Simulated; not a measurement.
# NiMn3N, a composed functional +U: a self-consistent calculation at fixed positions

Program: an electronic-structure code (development build), plane waves with its own PAW datasets. The cell matches entry 1009044 of the Crystallography Open Database, at 1.006 times its volume per atom.

## Input

Lengths are in Å, energies in eV and positions fractional. Keys for the starting density, mixing and convergence are left out.

```yaml
crystal:
  lattice:
    - [3.89411, 0.0, 0.0]
    - [0.0, 3.89411, 0.0]
    - [0.0, 0.0, 3.89411]
  atoms:
    - { symbol: Ni, position: [0.0, 0.0, 0.0] }
    - { symbol: Mn, position: [0.0, 0.5, 0.5] }
    - { symbol: Mn, position: [0.5, 0.0, 0.5] }
    - { symbol: Mn, position: [0.5, 0.5, 0.0] }
    - { symbol: "N", position: [0.5, 0.5, 0.5] }
kpoints:
  mp_grid: { grid: [5, 5, 5], shift: [0.0, 0.0, 0.0] }
magnetization:
  spin_polarized: false
scf:
  occupations: { method: methfessel_paxton, width: 0.2469 }
  lower_state_search: "off"
hamiltonian:
  pseudopotentials: { kind: paw }
  xc: { exchange: slater, correlation: pbe }
  hubbard:
    projectors: all-electron-ortho-atomic
    sites:
      - { species: Mn, l: d, u_eff: 6.0 }
      - { species: Ni, l: d, u_eff: 3.65 }
basis:
  ecutwfc: 420
```

## Result

- Free energy: -17532.5307 eV per cell, -3506.5061 eV per atom (its zero depends on the PAW datasets)
- Energy extrapolated to zero smearing: -17532.5313 eV per cell
- Valence electrons: 68
- k-points at the start of the run: 10
- Spin: not polarised

Electrons near each atom are the smooth valence density's integral over a sphere (radii in Å: Ni 1.38, Mn 1.40, N 1.02). The spheres may overlap, only waves up to 11 Å⁻¹ are summed, and the values aren't ionic charges.

| Atom | Electrons |
|---|---|
| Ni 1 | 17.60 |
| Mn 2 | 14.88 |
| Mn 3 | 14.88 |
| Mn 4 | 14.88 |
| N 5 | 5.08 |

Eigenvalues of the Hubbard occupation matrices (for one spin):

- Ni 1 3d: 0.88 0.88 0.88 0.95 0.95
- Mn 2 3d: 0.20 0.52 0.52 0.70 0.95
- Mn 3 3d: 0.20 0.52 0.52 0.70 0.95
- Mn 4 3d: 0.20 0.52 0.52 0.70 0.95

Long-wave Fourier components of the smooth valence density, as its integral over the cell times exp(-iG·r), in electrons:

| h k l | d, Å | Re | Im |
|---|---|---|---|
| 0 0 1 | 3.894 | -0.51 | 0.00 |
| 0 1 0 | 3.894 | -0.51 | 0.00 |
| 1 0 0 | 3.894 | -0.51 | 0.00 |
| 0 1 1 | 2.754 | 6.27 | 0.00 |
| 0 1 -1 | 2.754 | 6.27 | 0.00 |
| 1 0 1 | 2.754 | 6.27 | 0.00 |
| 1 0 -1 | 2.754 | 6.27 | 0.00 |
| 1 1 0 | 2.754 | 6.27 | 0.00 |
| 1 -1 0 | 2.754 | 6.27 | 0.00 |
| 1 1 1 | 2.248 | 34.0 | 0.00 |
| 1 1 -1 | 2.248 | 34.0 | 0.00 |
| 1 -1 1 | 2.248 | 34.0 | 0.00 |
| 1 -1 -1 | 2.248 | 34.0 | 0.00 |
| 0 0 2 | 1.947 | 34.0 | 0.00 |

A later search on this cell and these settings reached a lower state, so the state above isn't the ground state.
